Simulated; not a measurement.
# Sr2Se2O6, LDA: a self-consistent calculation at fixed positions

Program: an electronic-structure code (development build), plane waves with its own PAW datasets. The cell is strained, with displaced atoms. It was generated, and needn't be a real material.

## Input

Lengths are in Å, energies in eV and positions fractional. Keys for the starting density, mixing and convergence are left out.

```yaml
crystal:
  lattice:
    - [6.78017, 0.051967, -0.017466]
    - [0.043304, 5.184646, 0.071976]
    - [-1.38756, 0.045333, 4.501051]
  atoms:
    - { symbol: Sr, position: [0.696667, 0.256945, 0.351161] }
    - { symbol: Sr, position: [0.290037, 0.74117, 0.64684] }
    - { symbol: Se, position: [0.151226, 0.248658, 0.051704] }
    - { symbol: Se, position: [0.862443, 0.750926, 0.939298] }
    - { symbol: O, position: [0.127379, 0.266428, 0.666699] }
    - { symbol: O, position: [0.894642, 0.773529, 0.329829] }
    - { symbol: O, position: [0.322367, 0.490847, 0.160424] }
    - { symbol: O, position: [0.665175, 0.000857, 0.815055] }
    - { symbol: O, position: [0.668294, 0.528613, 0.811372] }
    - { symbol: O, position: [0.327156, 0.029838, 0.173475] }
kpoints:
  mp_grid: { grid: [3, 4, 4], shift: [0.0, 0.0, 0.0] }
magnetization:
  spin_polarized: false
scf:
  occupations: { method: tetrahedron }
  lower_state_search: "off"
hamiltonian:
  pseudopotentials: { kind: paw }
  xc: lda
basis:
  ecutwfc: 420
```

## Result

- Free energy: -20989.6901 eV per cell, -2098.9690 eV per atom (its zero depends on the PAW datasets)
- Valence electrons: 88
- k-points at the start of the run: 26
- Spin: not polarised

Electrons near each atom are the smooth valence density's integral over a sphere (radii in Å: Sr 1.40, Se 1.40, O 0.95). The spheres may overlap, only waves up to 11 Å⁻¹ are summed, and the values aren't ionic charges.

| Atom | Electrons |
|---|---|
| Sr 1 | 7.98 |
| Sr 2 | 7.98 |
| Se 3 | 17.06 |
| Se 4 | 16.15 |
| O 5 | 5.64 |
| O 6 | 5.61 |
| O 7 | 5.74 |
| O 8 | 5.62 |
| O 9 | 5.68 |
| O 10 | 5.84 |

Long-wave Fourier components of the smooth valence density, as the integral over the cell of the density times exp(-iG·r), in electrons:

| h k l | d, Å | Re | Im |
|---|---|---|---|
| 1 0 0 | 6.473 | 10.5 | -1.83 |
| 0 1 0 | 5.183 | -0.28 | -0.45 |
| 0 0 1 | 4.496 | 20.4 | 1.20 |
| 1 0 -1 | 4.348 | 16.1 | -1.43 |
| 1 1 0 | 4.092 | -16.1 | 3.01 |
| 1 -1 0 | 4.001 | 16.5 | -0.77 |
| 0 1 1 | 3.442 | -9.84 | -1.66 |
| 0 1 -1 | 3.353 | 9.84 | 0.77 |
| 1 -1 -1 | 3.348 | 25.1 | 0.09 |
| 1 1 -1 | 3.315 | -24.3 | 1.43 |
| 1 0 1 | 3.266 | -0.40 | -1.43 |
| 2 0 0 | 3.236 | -22.8 | -0.97 |
| 2 0 -1 | 3.100 | -14.9 | 1.86 |
| 1 1 1 | 2.802 | -14.3 | -0.68 |

This state isn't known to be the ground state.
